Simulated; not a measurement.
# BaCu2As2O8, a composed functional: a self-consistent calculation at fixed positions

Program: an electronic-structure code (development build), plane waves with its own PAW datasets. The cell is a known structure type with other elements put in, at an estimated volume. It was generated, and needn't be a real material.

## Input

Lengths are in Å, energies in eV and positions fractional. Keys for the starting density, mixing and convergence are left out.

```yaml
crystal:
  lattice:
    - [4.98586306, 0.0, 0.0]
    - [-2.49293153, 4.31788516, 0.0]
    - [0.0, -2.87858682, 7.79727545]
  atoms:
    - { symbol: Ba, position: [0.0, 0.0, 0.0] }
    - { symbol: Cu, position: [0.17014, 0.34028, 0.51042] }
    - { symbol: Cu, position: [0.82986, 0.65972, 0.48958] }
    - { symbol: As, position: [0.42524, 0.85058, 0.27582] }
    - { symbol: As, position: [0.57476, 0.14942, 0.72418] }
    - { symbol: O, position: [0.35475, 0.7096, 0.06435] }
    - { symbol: O, position: [0.64525, 0.2904, 0.93565] }
    - { symbol: O, position: [0.13106, 0.56702, 0.34428] }
    - { symbol: O, position: [0.77726, 0.90832, 0.34428] }
    - { symbol: O, position: [0.43596, 0.21322, 0.34428] }
    - { symbol: O, position: [0.86894, 0.43298, 0.65572] }
    - { symbol: O, position: [0.22274, 0.09168, 0.65572] }
    - { symbol: O, position: [0.56404, 0.78678, 0.65572] }
kpoints:
  mp_grid: { grid: [4, 5, 3], shift: [0.5, 0.5, 0.0] }
magnetization:
  spin_polarized: false
scf:
  occupations: { method: fermi_dirac }
  lower_state_search: "off"
hamiltonian:
  pseudopotentials: { kind: paw }
  xc: { exchange: rpbe, correlation: lda }
basis:
  ecutwfc: 420
```

## Result

- Free energy: -33758.8143 eV per cell, -2596.8319 eV per atom (its zero depends on the PAW datasets)
- Energy extrapolated to zero smearing: -33758.6486 eV per cell
- Valence electrons: 126
- k-points at the start of the run: 30
- Spin: not polarised

Electrons near each atom are the smooth valence density's integral over a sphere (radii in Å: Ba 1.40, Cu 1.40, As 1.40, O 0.95). The spheres may overlap, only waves up to 11 Å⁻¹ are summed, and the values aren't ionic charges.

| Atom | Electrons |
|---|---|
| Ba 1 | 7.32 |
| Cu 2 | 18.66 |
| Cu 3 | 18.66 |
| As 4 | 16.93 |
| As 5 | 16.93 |
| O 6 | 5.84 |
| O 7 | 5.84 |
| O 8 | 5.84 |
| O 9 | 5.84 |
| O 10 | 5.83 |
| O 11 | 5.84 |
| O 12 | 5.84 |
| O 13 | 5.83 |

Long-wave Fourier components of the smooth valence density, as its integral over the cell times exp(-iG·r), in electrons:

| h k l | d, Å | Re | Im |
|---|---|---|---|
| 0 0 1 | 7.797 | -40.9 | 0.00 |
| 0 1 -1 | 4.246 | -6.87 | 0.00 |
| 1 0 0 | 4.246 | -6.87 | 0.00 |
| 1 -1 0 | 4.246 | -6.88 | 0.00 |
| 0 1 0 | 4.051 | 0.41 | 0.00 |
| 1 0 -1 | 4.051 | 0.41 | 0.00 |
| 1 -1 1 | 4.051 | 0.40 | 0.00 |
| 0 0 2 | 3.899 | 10.8 | 0.00 |
| 1 0 1 | 3.474 | -24.4 | 0.00 |
| 1 -1 -1 | 3.474 | -24.4 | 0.00 |
| 0 1 -2 | 3.474 | -24.4 | 0.00 |
| 0 1 1 | 3.173 | 35.9 | 0.00 |
| 1 0 -2 | 3.173 | 35.9 | 0.00 |
| 1 -1 2 | 3.173 | 35.9 | 0.00 |

This state isn't known to be the ground state.
